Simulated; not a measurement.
# BaMgLi2Si2, PBE: a self-consistent calculation at fixed positions

Program: an electronic-structure code (development build), plane waves with its own PAW datasets. The cell is a crystal's, with a point defect. It was generated, and needn't be a real material.

## Input

Lengths are in Å, energies in eV and positions fractional. Keys for the starting density, mixing and convergence are left out.

```yaml
crystal:
  lattice:
    - [2.303524, 3.994384, -0.018665]
    - [-2.314729, 4.000853, -0.018064]
    - [-2.312136, 1.295546, 8.737133]
  atoms:
    - { symbol: Ba, position: [0.987497, 0.010769, 0.004631] }
    - { symbol: Mg, position: [0.845292, 0.2649, 0.608678] }
    - { symbol: Li, position: [0.445964, 0.133773, 0.286563] }
    - { symbol: Li, position: [0.581952, 0.847374, 0.714953] }
    - { symbol: Si, position: [0.754426, 0.50441, 0.277853] }
    - { symbol: Si, position: [0.248735, 0.523236, 0.71202] }
kpoints:
  mp_grid: { grid: [5, 5, 2], shift: [0.5, 0.5, 0.5] }
magnetization:
  spin_polarized: false
scf:
  occupations: { method: gaussian, width: 0.187 }
  lower_state_search: "off"
hamiltonian:
  pseudopotentials: { kind: paw }
  xc: pbe
basis:
  ecutwfc: 420
```

## Result

- Free energy: -9554.1530 eV per cell, -1592.3588 eV per atom (its zero depends on the PAW datasets)
- Energy extrapolated to zero smearing: -9554.0966 eV per cell
- Valence electrons: 34
- k-points at the start of the run: 25
- Spin: not polarised

Electrons near each atom are the smooth valence density's integral over a sphere (radii in Å: Ba 1.40, Mg 1.40, Li 1.40, Si 1.40). The spheres may overlap, only waves up to 11 Å⁻¹ are summed, and the values aren't ionic charges.

| Atom | Electrons |
|---|---|
| Ba 1 | 7.34 |
| Mg 2 | 8.89 |
| Li 3 | 2.62 |
| Li 4 | 2.77 |
| Si 5 | 2.94 |
| Si 6 | 3.09 |

Long-wave Fourier components of the smooth valence density, as its integral over the cell times exp(-iG·r), in electrons:

| h k l | d, Å | Re | Im |
|---|---|---|---|
| 0 0 1 | 8.743 | -1.47 | 5.66 |
| 0 0 2 | 4.371 | -0.99 | -8.59 |
| 1 1 0 | 3.957 | 7.63 | -4.84 |
| 0 1 1 | 3.955 | 7.44 | 4.80 |
| 1 0 0 | 3.946 | 5.78 | 7.20 |
| 0 1 0 | 3.834 | 3.02 | -7.58 |
| 1 0 -1 | 3.826 | 4.35 | -7.26 |
| 1 1 1 | 3.814 | 2.36 | 7.68 |
| 1 1 -1 | 3.427 | -1.36 | -0.14 |
| 0 1 2 | 3.411 | -1.35 | -1.44 |
| 1 0 1 | 3.404 | -0.88 | -1.77 |
| 0 1 -1 | 3.189 | 2.72 | 5.95 |
| 1 0 -2 | 3.185 | 2.05 | 5.41 |
| 1 1 2 | 3.166 | 3.48 | -6.63 |

This state isn't known to be the ground state.
